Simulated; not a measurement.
# Sc6RhTe2, RPBE: a self-consistent calculation at fixed positions

Program: an electronic-structure code (development build), plane waves with its own PAW datasets. The cell is a slab in vacuum. It was generated, and needn't be a real material.

## Input

Lengths are in Å, energies in eV and positions fractional. Keys for the starting density, mixing and convergence are left out.

```yaml
crystal:
  lattice:
    - [7.805157, 0.0, 0.0]
    - [3.93593, 6.697805, 0.0]
    - [0.0, 0.0, 19.12092253]
  atoms:
    - { symbol: Sc, position: [0.285181, 0.748611, 0.44453922] }
    - { symbol: Sc, position: [0.744661, 0.012525, 0.454347] }
    - { symbol: Sc, position: [0.021568, 0.250984, 0.44690298] }
    - { symbol: Sc, position: [0.602905, 0.401521, 0.55546078] }
    - { symbol: Sc, position: [0.374729, 0.977405, 0.54248512] }
    - { symbol: Sc, position: [0.002597, 0.584944, 0.53268845] }
    - { symbol: Rh, position: [0.976368, 0.008267, 0.54200806] }
    - { symbol: Te, position: [0.341611, 0.324323, 0.46239655] }
    - { symbol: Te, position: [0.668279, 0.653001, 0.45818221] }
kpoints:
  mp_grid: { grid: [3, 3, 1], shift: [0.0, 0.5, 0.0] }
magnetization:
  spin_polarized: false
scf:
  occupations: { method: fermi_dirac }
  lower_state_search: "off"
hamiltonian:
  pseudopotentials: { kind: paw }
  xc: rpbe
efield:
  axis: 3
  dipole_correction: true
basis:
  ecutwfc: 420
```

## Result

- Free energy: -33228.2350 eV per cell, -3692.0261 eV per atom (its zero depends on the PAW datasets)
- Energy extrapolated to zero smearing: -33227.9860 eV per cell
- Valence electrons: 115
- k-points at the start of the run: 5
- Spin: not polarised

Electrons near each atom are the smooth valence density's integral over a sphere (radii in Å: Sc 1.40, Rh 1.40, Te 1.40). The spheres may overlap, only waves up to 11 Å⁻¹ are summed, and the values aren't ionic charges.

| Atom | Electrons |
|---|---|
| Sc 1 | 9.51 |
| Sc 2 | 9.57 |
| Sc 3 | 9.52 |
| Sc 4 | 9.36 |
| Sc 5 | 9.46 |
| Sc 6 | 9.50 |
| Rh 7 | 16.10 |
| Te 8 | 14.30 |
| Te 9 | 14.32 |

Long-wave Fourier components of the smooth valence density, as its integral over the cell times exp(-iG·r), in electrons:

| h k l | d, Å | Re | Im |
|---|---|---|---|
| 0 0 1 | 19.121 | -109 | -4.91 |
| 0 0 2 | 9.560 | 91.1 | 8.81 |
| 1 1 0 | 6.758 | 6.40 | -3.96 |
| 1 0 0 | 6.729 | 3.16 | 0.51 |
| 0 1 0 | 6.698 | 4.07 | -1.86 |
| 0 0 3 | 6.374 | -66.8 | -11.1 |
| 1 1 1 | 6.372 | -6.33 | 7.94 |
| 1 1 -1 | 6.372 | -4.68 | -1.09 |
| 1 0 1 | 6.348 | -4.35 | 2.49 |
| 1 0 -1 | 6.348 | -1.88 | -3.41 |
| 0 1 1 | 6.321 | -3.13 | 4.90 |
| 0 1 -1 | 6.321 | -4.53 | -1.48 |
| 1 1 2 | 5.519 | 4.52 | -10.4 |
| 1 1 -2 | 5.519 | 1.68 | 6.38 |

This state isn't known to be the ground state.
